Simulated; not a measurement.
# C6La6B2, a composed functional: a self-consistent calculation at fixed positions

Program: an electronic-structure code (development build), plane waves with its own PAW datasets. The cell is a known structure type with other elements put in, then strained and with its atoms displaced. It was generated, and needn't be a real material.

## Input

Lengths are in Å, energies in eV and positions fractional. Keys for the starting density, mixing and convergence are left out.

```yaml
crystal:
  lattice:
    - [2.632363, 2.737028, -0.057839]
    - [2.569567, -2.674626, 0.072959]
    - [-0.047595, 0.409143, -17.371423]
  atoms:
    - { symbol: C, position: [0.614628, 0.382214, 0.741453] }
    - { symbol: C, position: [0.444133, 0.610043, 0.245605] }
    - { symbol: La, position: [0.551845, 0.437481, 0.602706] }
    - { symbol: La, position: [0.41685, 0.621238, 0.103112] }
    - { symbol: La, position: [0.415088, 0.578526, 0.398324] }
    - { symbol: La, position: [0.581267, 0.487776, 0.894098] }
    - { symbol: C, position: [0.119553, 0.917126, 0.591061] }
    - { symbol: C, position: [0.883883, 0.118279, 0.089409] }
    - { symbol: C, position: [0.959925, 0.060076, 0.415026] }
    - { symbol: C, position: [0.078862, 0.903404, 0.910999] }
    - { symbol: B, position: [0.023108, 0.016024, 0.511793] }
    - { symbol: B, position: [0.921117, 0.018836, 0.005798] }
    - { symbol: La, position: [0.134789, 0.902991, 0.758004] }
    - { symbol: La, position: [0.924067, 0.120585, 0.246659] }
kpoints:
  mp_grid: { grid: [5, 5, 1], shift: [0.0, 0.5, 0.0] }
magnetization:
  spin_polarized: false
scf:
  occupations: { method: fermi_dirac }
  lower_state_search: "off"
hamiltonian:
  pseudopotentials: { kind: paw }
  xc: { exchange: { pbe: 0.11, rpw86: 0.89 }, correlation: pbe }
basis:
  ecutwfc: 420
```

## Result

- Free energy: -39644.1543 eV per cell, -2831.7253 eV per atom (its zero depends on the PAW datasets)
- Energy extrapolated to zero smearing: -39644.0562 eV per cell
- Valence electrons: 96
- k-points at the start of the run: 13
- Spin: not polarised

Electrons near each atom are the smooth valence density's integral over a sphere (radii in Å: C 1.06, La 1.40, B 1.15). The spheres may overlap, only waves up to 11 Å⁻¹ are summed, and the values aren't ionic charges.

| Atom | Electrons |
|---|---|
| C 1 | 3.67 |
| C 2 | 3.67 |
| La 3 | 8.39 |
| La 4 | 8.37 |
| La 5 | 8.32 |
| La 6 | 8.39 |
| C 7 | 3.94 |
| C 8 | 3.96 |
| C 9 | 3.72 |
| C 10 | 3.74 |
| B 11 | 3.18 |
| B 12 | 3.12 |
| La 13 | 8.36 |
| La 14 | 8.34 |

Long-wave Fourier components of the smooth valence density, as its integral over the cell times exp(-iG·r), in electrons:

| h k l | d, Å | Re | Im |
|---|---|---|---|
| 0 0 1 | 17.356 | 0.44 | 0.42 |
| 0 0 2 | 8.678 | -4.39 | -0.78 |
| 0 0 3 | 5.785 | -2.22 | 0.15 |
| 0 0 4 | 4.339 | -6.92 | -0.42 |
| 1 0 0 | 3.793 | -3.00 | -1.90 |
| 1 0 1 | 3.728 | 1.21 | 2.10 |
| 0 1 0 | 3.704 | -1.87 | 2.81 |
| 1 0 -1 | 3.684 | -0.62 | 4.20 |
| 0 1 -1 | 3.651 | 1.04 | 2.22 |
| 0 1 1 | 3.595 | -0.67 | 1.52 |
| 1 0 2 | 3.513 | -0.10 | 1.92 |
| 0 0 5 | 3.471 | 1.50 | -1.03 |
| 0 1 -2 | 3.454 | 1.33 | 1.93 |
| 1 0 -2 | 3.440 | -0.79 | -1.02 |

This state isn't known to be the ground state.
